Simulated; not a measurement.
# InNaRb2F6, r2SCAN: a self-consistent calculation at fixed positions

Program: an electronic-structure code (development build), plane waves with its own PAW datasets. The cell is a known structure type with other elements put in, at an estimated volume. It was generated, and needn't be a real material.

## Input

Lengths are in Å, energies in eV and positions fractional. Keys for the starting density, mixing and convergence are left out.

```yaml
crystal:
  lattice:
    - [0.0, 6.239831, 0.0]
    - [6.239831, 0.0, 0.0]
    - [3.119916, 3.119916, -4.421927]
  atoms:
    - { symbol: In, position: [0.0, 0.0, 0.0] }
    - { symbol: Na, position: [0.5, 0.5, 0.0] }
    - { symbol: Rb, position: [0.75, 0.25, 0.5] }
    - { symbol: Rb, position: [0.25, 0.75, 0.5] }
    - { symbol: F, position: [0.261, 0.807, 0.0] }
    - { symbol: F, position: [0.807, 0.739, 0.0] }
    - { symbol: F, position: [0.739, 0.193, 0.0] }
    - { symbol: F, position: [0.193, 0.261, 0.0] }
    - { symbol: F, position: [0.214, 0.214, 0.572] }
    - { symbol: F, position: [0.786, 0.786, 0.428] }
kpoints:
  mp_grid: { grid: [4, 4, 4], shift: [0.0, 0.0, 0.5] }
magnetization:
  spin_polarized: false
scf:
  occupations: { method: fermi_dirac }
  lower_state_search: "off"
hamiltonian:
  pseudopotentials: { kind: paw }
  xc: r2scan
basis:
  ecutwfc: 500
```

## Result

- Free energy: -18526.6921 eV per cell, -1852.6692 eV per atom (its zero depends on the PAW datasets)
- Energy extrapolated to zero smearing: -18526.6921 eV per cell
- Valence electrons: 82
- k-points at the start of the run: 12
- Spin: not polarised

Electrons near each atom are the smooth valence density's integral over a sphere (radii in Å: In 1.40, Na 1.40, Rb 1.40, F 0.96). The spheres may overlap, only waves up to 11 Å⁻¹ are summed, and the values aren't ionic charges.

| Atom | Electrons |
|---|---|
| In 1 | 12.35 |
| Na 2 | 8.22 |
| Rb 3 | 7.45 |
| Rb 4 | 7.45 |
| F 5 | 6.76 |
| F 6 | 6.76 |
| F 7 | 6.76 |
| F 8 | 6.76 |
| F 9 | 6.80 |
| F 10 | 6.80 |

Long-wave Fourier components of the smooth valence density, as the integral over the cell of the density times exp(-iG·r), in electrons:

| h k l | d, Å | Re | Im |
|---|---|---|---|
| 0 1 0 | 5.098 | 9.07 | 0.00 |
| 0 1 1 | 5.098 | 9.07 | 0.00 |
| 1 0 0 | 5.098 | 9.07 | 0.00 |
| 1 0 1 | 5.098 | 9.07 | 0.00 |
| 0 0 1 | 4.422 | 19.2 | 0.00 |
| 1 1 1 | 4.412 | 17.2 | 0.00 |
| 1 -1 0 | 4.412 | 17.2 | 0.00 |
| 1 1 0 | 3.123 | 12.5 | 0.00 |
| 1 1 2 | 3.123 | 12.5 | 0.00 |
| 1 -1 1 | 3.123 | 12.5 | 0.00 |
| 1 -1 -1 | 3.123 | 12.5 | 0.00 |
| 0 2 1 | 3.120 | 14.8 | 0.00 |
| 2 0 1 | 3.120 | 14.8 | 0.00 |
| 0 1 2 | 2.666 | -3.14 | 0.00 |

This state isn't known to be the ground state.
